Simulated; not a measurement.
# Ge6Mn6Sc, PBE: a self-consistent calculation at fixed positions

Program: an electronic-structure code (development build), plane waves with its own PAW datasets. The cell is strained, with displaced atoms. It was generated, and needn't be a real material.

## Input

Lengths are in Å, energies in eV and positions fractional. Keys for the starting density, mixing and convergence are left out.

```yaml
crystal:
  lattice:
    - [4.996272, -0.002347, -0.001767]
    - [-2.500169, 4.471326, 0.012587]
    - [-0.002765, 0.021148, 7.989853]
  atoms:
    - { symbol: Ge, position: [0.023518, 0.040995, 0.162557] }
    - { symbol: Ge, position: [0.975371, 0.983373, 0.80173] }
    - { symbol: Mn, position: [0.458294, 0.026333, 0.240283] }
    - { symbol: Mn, position: [0.576828, 0.553978, 0.243138] }
    - { symbol: Mn, position: [0.99771, 0.489199, 0.255973] }
    - { symbol: Mn, position: [0.013142, 0.536645, 0.76802] }
    - { symbol: Mn, position: [0.45973, 0.493762, 0.769822] }
    - { symbol: Mn, position: [0.494528, 0.978467, 0.746834] }
    - { symbol: Sc, position: [0.044043, 0.976684, 0.49533] }
    - { symbol: Ge, position: [0.375747, 0.721223, 0.993092] }
    - { symbol: Ge, position: [0.660368, 0.303696, 0.963027] }
    - { symbol: Ge, position: [0.331705, 0.641435, 0.473099] }
    - { symbol: Ge, position: [0.672782, 0.344349, 0.511892] }
kpoints:
  mp_grid: { grid: [4, 4, 3], shift: [0.5, 0.5, 0.5] }
magnetization:
  spin_polarized: false
scf:
  occupations: { method: fermi_dirac }
  lower_state_search: "off"
hamiltonian:
  pseudopotentials: { kind: paw }
  xc: pbe
basis:
  ecutwfc: 420
```

## Result

- Free energy: -51298.2302 eV per cell, -3946.0177 eV per atom (its zero depends on the PAW datasets)
- Energy extrapolated to zero smearing: -51297.9143 eV per cell
- Valence electrons: 185
- k-points at the start of the run: 24
- Spin: not polarised

Electrons near each atom are the smooth valence density's integral over a sphere (radii in Å: Ge 1.40, Mn 1.40, Sc 1.40). The spheres may overlap, only waves up to 11 Å⁻¹ are summed, and the values aren't ionic charges.

| Atom | Electrons |
|---|---|
| Ge 1 | 13.21 |
| Ge 2 | 13.29 |
| Mn 3 | 15.00 |
| Mn 4 | 14.99 |
| Mn 5 | 14.99 |
| Mn 6 | 15.22 |
| Mn 7 | 15.18 |
| Mn 8 | 15.30 |
| Sc 9 | 9.81 |
| Ge 10 | 13.52 |
| Ge 11 | 13.58 |
| Ge 12 | 13.37 |
| Ge 13 | 13.30 |

Long-wave Fourier components of the smooth valence density, as its integral over the cell times exp(-iG·r), in electrons:

| h k l | d, Å | Re | Im |
|---|---|---|---|
| 0 0 1 | 7.990 | 4.95 | 3.15 |
| 0 1 0 | 4.470 | -13.1 | 4.69 |
| 1 -1 0 | 4.363 | -16.9 | -4.79 |
| 1 0 0 | 4.360 | -17.4 | -2.28 |
| 0 0 2 | 3.995 | -35.3 | 8.96 |
| 0 1 1 | 3.910 | 4.44 | 0.11 |
| 0 1 -1 | 3.892 | 8.61 | -1.21 |
| 1 -1 -1 | 3.834 | 2.77 | 5.68 |
| 1 0 1 | 3.830 | -2.97 | 0.58 |
| 1 -1 1 | 3.824 | -4.33 | 2.10 |
| 1 0 -1 | 3.824 | -2.52 | 4.23 |
| 0 1 2 | 2.986 | -5.28 | -14.2 |
| 0 1 -2 | 2.971 | 1.75 | 8.82 |
| 1 -1 -2 | 2.951 | -3.27 | 7.21 |

This state isn't known to be the ground state.
